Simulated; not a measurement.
# Se8Rb2Pd4Fe2, r2SCAN: a self-consistent calculation at fixed positions

Program: an electronic-structure code (development build), plane waves with its own PAW datasets. The cell is a known structure type with other elements put in, at an estimated volume. It was generated, and needn't be a real material.

## Input

Lengths are in Å, energies in eV and positions fractional. Keys for the starting density, mixing and convergence are left out.

```yaml
crystal:
  lattice:
    - [5.674886, 0.0, 0.0]
    - [2.837443, -9.544249, 0.0]
    - [0.0, 0.0, -7.682093]
  atoms:
    - { symbol: Se, position: [0.50617, 0.58206, 0.75] }
    - { symbol: Se, position: [0.08823, 0.41794, 0.25] }
    - { symbol: Rb, position: [0.11458, 0.36584, 0.75] }
    - { symbol: Rb, position: [0.48042, 0.63416, 0.25] }
    - { symbol: Pd, position: [0.5649, 0.0, 0.0] }
    - { symbol: Pd, position: [0.5649, 0.0, 0.5] }
    - { symbol: Pd, position: [0.14978, 0.78764, 0.75] }
    - { symbol: Pd, position: [0.93742, 0.21236, 0.25] }
    - { symbol: Fe, position: [0.653, 0.78288, 0.75] }
    - { symbol: Fe, position: [0.43588, 0.21712, 0.25] }
    - { symbol: Se, position: [0.89768, 0.78426, 0.00446] }
    - { symbol: Se, position: [0.89768, 0.78426, 0.49554] }
    - { symbol: Se, position: [0.68194, 0.21574, 0.99554] }
    - { symbol: Se, position: [0.68194, 0.21574, 0.50446] }
    - { symbol: Se, position: [0.30342, 0.99216, 0.75] }
    - { symbol: Se, position: [0.29558, 0.00784, 0.25] }
kpoints:
  mp_grid: { grid: [4, 2, 3], shift: [0.0, 0.0, 0.5] }
magnetization:
  spin_polarized: false
scf:
  occupations: { method: methfessel_paxton, width: 0.2646 }
  lower_state_search: "off"
hamiltonian:
  pseudopotentials: { kind: paw }
  xc: r2scan
basis:
  ecutwfc: 500
```

## Result

- Free energy: -87301.0044 eV per cell, -5456.3128 eV per atom (its zero depends on the PAW datasets)
- Energy extrapolated to zero smearing: -87300.9969 eV per cell
- Valence electrons: 250
- k-points at the start of the run: 12
- Spin: not polarised

Electrons near each atom are the smooth valence density's integral over a sphere (radii in Å: Se 1.40, Rb 1.40, Pd 1.40, Fe 1.40). The spheres may overlap, only waves up to 11 Å⁻¹ are summed, and the values aren't ionic charges.

| Atom | Electrons |
|---|---|
| Se 1 | 15.01 |
| Se 2 | 15.01 |
| Rb 3 | 7.46 |
| Rb 4 | 7.46 |
| Pd 5 | 17.48 |
| Pd 6 | 17.48 |
| Pd 7 | 17.46 |
| Pd 8 | 17.46 |
| Fe 9 | 15.73 |
| Fe 10 | 15.72 |
| Se 11 | 15.10 |
| Se 12 | 15.10 |
| Se 13 | 15.10 |
| Se 14 | 15.10 |
| Se 15 | 15.16 |
| Se 16 | 15.16 |

Long-wave Fourier components of the smooth valence density, as its integral over the cell times exp(-iG·r), in electrons:

| h k l | d, Å | Re | Im |
|---|---|---|---|
| 0 1 0 | 9.544 | 54.7 | 0.00 |
| 0 1 1 | 5.984 | -62.9 | 0.00 |
| 0 1 -1 | 5.984 | 62.9 | 0.00 |
| 1 0 0 | 5.440 | -27.7 | 15.4 |
| 1 1 0 | 5.440 | -27.7 | 15.4 |
| 0 2 0 | 4.772 | -31.5 | 0.00 |
| 1 0 1 | 4.439 | -3.71 | -15.7 |
| 1 0 -1 | 4.439 | 3.71 | 15.7 |
| 1 1 1 | 4.439 | 3.71 | 15.7 |
| 1 1 -1 | 4.439 | -3.71 | -15.7 |
| 1 2 0 | 4.235 | -30.9 | -7.82 |
| 1 -1 0 | 4.235 | -30.9 | -7.81 |
| 0 2 1 | 4.054 | -14.3 | 0.00 |
| 0 2 -1 | 4.054 | 14.3 | 0.00 |

This state isn't known to be the ground state.
